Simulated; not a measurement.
# La3Si6Co6, r2SCAN: a self-consistent calculation at fixed positions

Program: an electronic-structure code (development build), plane waves with its own PAW datasets. The cell is a slab in vacuum. It was generated, and needn't be a real material.

## Input

Lengths are in Å, energies in eV and positions fractional. Keys for the starting density, mixing and convergence are left out.

```yaml
crystal:
  lattice:
    - [3.959581, 0.0, 0.0]
    - [-1.862355, -5.291179, 0.0]
    - [0.0, 0.0, 21.344916]
  atoms:
    - { symbol: La, position: [0.998255, 0.030051, 0.024916] }
    - { symbol: La, position: [0.135849, 0.266605, 0.200959] }
    - { symbol: La, position: [0.196629, 0.459577, 0.371623] }
    - { symbol: Si, position: [0.673229, 0.347217, 0.0929] }
    - { symbol: Si, position: [0.790842, 0.565667, 0.262456] }
    - { symbol: Si, position: [0.858052, 0.796601, 0.434347] }
    - { symbol: Si, position: [0.450872, 0.917956, 0.129791] }
    - { symbol: Si, position: [0.569336, 0.162291, 0.298183] }
    - { symbol: Si, position: [0.652464, 0.34324, 0.466234] }
    - { symbol: Co, position: [0.265306, 0.550355, 0.057533] }
    - { symbol: Co, position: [0.376883, 0.789032, 0.234774] }
    - { symbol: Co, position: [0.467077, 0.027124, 0.413936] }
    - { symbol: Co, position: [0.850973, 0.720354, 0.147413] }
    - { symbol: Co, position: [0.931425, 0.906932, 0.320625] }
    - { symbol: Co, position: [0.043815, 0.129026, 0.496779] }
kpoints:
  mp_grid: { grid: [5, 4, 1], shift: [0.5, 0.0, 0.0] }
magnetization:
  spin_polarized: false
scf:
  occupations: { method: fermi_dirac }
  lower_state_search: "off"
hamiltonian:
  pseudopotentials: { kind: paw }
  xc: r2scan
basis:
  ecutwfc: 500
```

## Result

- Free energy: -53418.5744 eV per cell, -3561.2383 eV per atom (its zero depends on the PAW datasets)
- Energy extrapolated to zero smearing: -53418.3580 eV per cell
- Valence electrons: 159
- k-points at the start of the run: 11
- Spin: not polarised

Electrons near each atom are the smooth valence density's integral over a sphere (radii in Å: La 1.40, Si 1.40, Co 1.39). The spheres may overlap, only waves up to 11 Å⁻¹ are summed, and the values aren't ionic charges.

| Atom | Electrons |
|---|---|
| La 1 | 8.29 |
| La 2 | 8.43 |
| La 3 | 8.40 |
| Si 4 | 3.68 |
| Si 5 | 3.97 |
| Si 6 | 3.65 |
| Si 7 | 3.83 |
| Si 8 | 3.79 |
| Si 9 | 3.88 |
| Co 10 | 16.62 |
| Co 11 | 16.94 |
| Co 12 | 17.07 |
| Co 13 | 16.98 |
| Co 14 | 16.87 |
| Co 15 | 16.62 |

Long-wave Fourier components of the smooth valence density, as its integral over the cell times exp(-iG·r), in electrons:

| h k l | d, Å | Re | Im |
|---|---|---|---|
| 0 0 1 | 21.345 | -7.60 | -95.3 |
| 0 0 2 | 10.672 | 6.72 | -1.06 |
| 0 0 3 | 7.115 | -7.51 | -27.5 |
| 0 0 4 | 5.336 | 8.41 | -0.68 |
| 0 1 0 | 5.291 | 22.7 | 16.7 |
| 0 1 1 | 5.136 | -6.17 | 10.9 |
| 0 1 -1 | 5.136 | -55.8 | 32.3 |
| 0 1 2 | 4.741 | 15.9 | -2.47 |
| 0 1 -2 | 4.741 | -10.2 | -53.2 |
| 0 0 5 | 4.269 | -2.23 | -16.1 |
| 0 1 3 | 4.246 | -8.42 | 8.66 |
| 0 1 -3 | 4.246 | 6.14 | 0.78 |
| 0 1 4 | 3.757 | 13.8 | -0.11 |
| 0 1 -4 | 3.757 | 6.12 | -21.8 |

This state isn't known to be the ground state.
